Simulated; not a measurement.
# SeCs2Cl6, PBE: a self-consistent calculation at fixed positions

Program: an electronic-structure code (development build), plane waves with its own PAW datasets. The cell is strained, with displaced atoms. It was generated, and needn't be a real material.

## Input

Lengths are in Å, energies in eV and positions fractional. Keys for the starting density, mixing and convergence are left out.

```yaml
crystal:
  lattice:
    - [0.005275, 5.229747, 5.235998]
    - [5.228349, 0.011849, 5.229424]
    - [5.215244, 5.210068, 0.024954]
  atoms:
    - { symbol: Se, position: [0.008941, 0.995775, 0.003697] }
    - { symbol: Cs, position: [0.240415, 0.24892, 0.258857] }
    - { symbol: Cs, position: [0.738013, 0.76567, 0.760043] }
    - { symbol: Cl, position: [0.771535, 0.23893, 0.222477] }
    - { symbol: Cl, position: [0.212593, 0.779267, 0.236464] }
    - { symbol: Cl, position: [0.219365, 0.779098, 0.7596] }
    - { symbol: Cl, position: [0.768968, 0.243981, 0.751857] }
    - { symbol: Cl, position: [0.224165, 0.221247, 0.781154] }
    - { symbol: Cl, position: [0.768106, 0.768139, 0.233506] }
kpoints:
  mp_grid: { grid: [3, 3, 3], shift: [0.5, 0.0, 0.5] }
magnetization:
  spin_polarized: false
scf:
  occupations: { method: fermi_dirac }
  lower_state_search: "off"
hamiltonian:
  pseudopotentials: { kind: paw }
  xc: pbe
basis:
  ecutwfc: 420
```

## Result

- Free energy: -23297.9528 eV per cell, -2588.6614 eV per atom (its zero depends on the PAW datasets)
- Energy extrapolated to zero smearing: -23297.9528 eV per cell
- Valence electrons: 76
- k-points at the start of the run: 14
- Spin: not polarised

Electrons near each atom are the smooth valence density's integral over a sphere (radii in Å: Se 1.40, Cs 1.40, Cl 1.28). The spheres may overlap, only waves up to 11 Å⁻¹ are summed, and the values aren't ionic charges.

| Atom | Electrons |
|---|---|
| Se 1 | 14.90 |
| Cs 2 | 6.68 |
| Cs 3 | 6.68 |
| Cl 4 | 6.18 |
| Cl 5 | 6.22 |
| Cl 6 | 6.18 |
| Cl 7 | 6.16 |
| Cl 8 | 6.22 |
| Cl 9 | 6.18 |

Long-wave Fourier components of the smooth valence density, as the integral over the cell of the density times exp(-iG·r), in electrons:

| h k l | d, Å | Re | Im |
|---|---|---|---|
| 1 1 1 | 6.041 | 17.3 | -0.47 |
| 1 0 0 | 6.033 | 19.6 | -0.40 |
| 0 1 0 | 6.023 | 19.3 | 0.15 |
| 0 0 1 | 6.003 | 17.8 | -0.25 |
| 1 1 0 | 5.220 | 13.2 | -1.78 |
| 0 1 1 | 5.219 | 13.1 | 0.76 |
| 1 0 1 | 5.214 | 13.0 | -1.51 |
| 2 1 1 | 3.700 | 12.0 | -1.51 |
| 1 2 1 | 3.697 | 11.8 | -1.61 |
| 1 -1 0 | 3.691 | 12.1 | -1.94 |
| 1 1 2 | 3.686 | 11.5 | -3.28 |
| 1 0 -1 | 3.684 | 11.9 | 0.50 |
| 0 1 -1 | 3.678 | 11.8 | 0.00 |
| 2 2 1 | 3.155 | 10.1 | -1.10 |

This state isn't known to be the ground state.
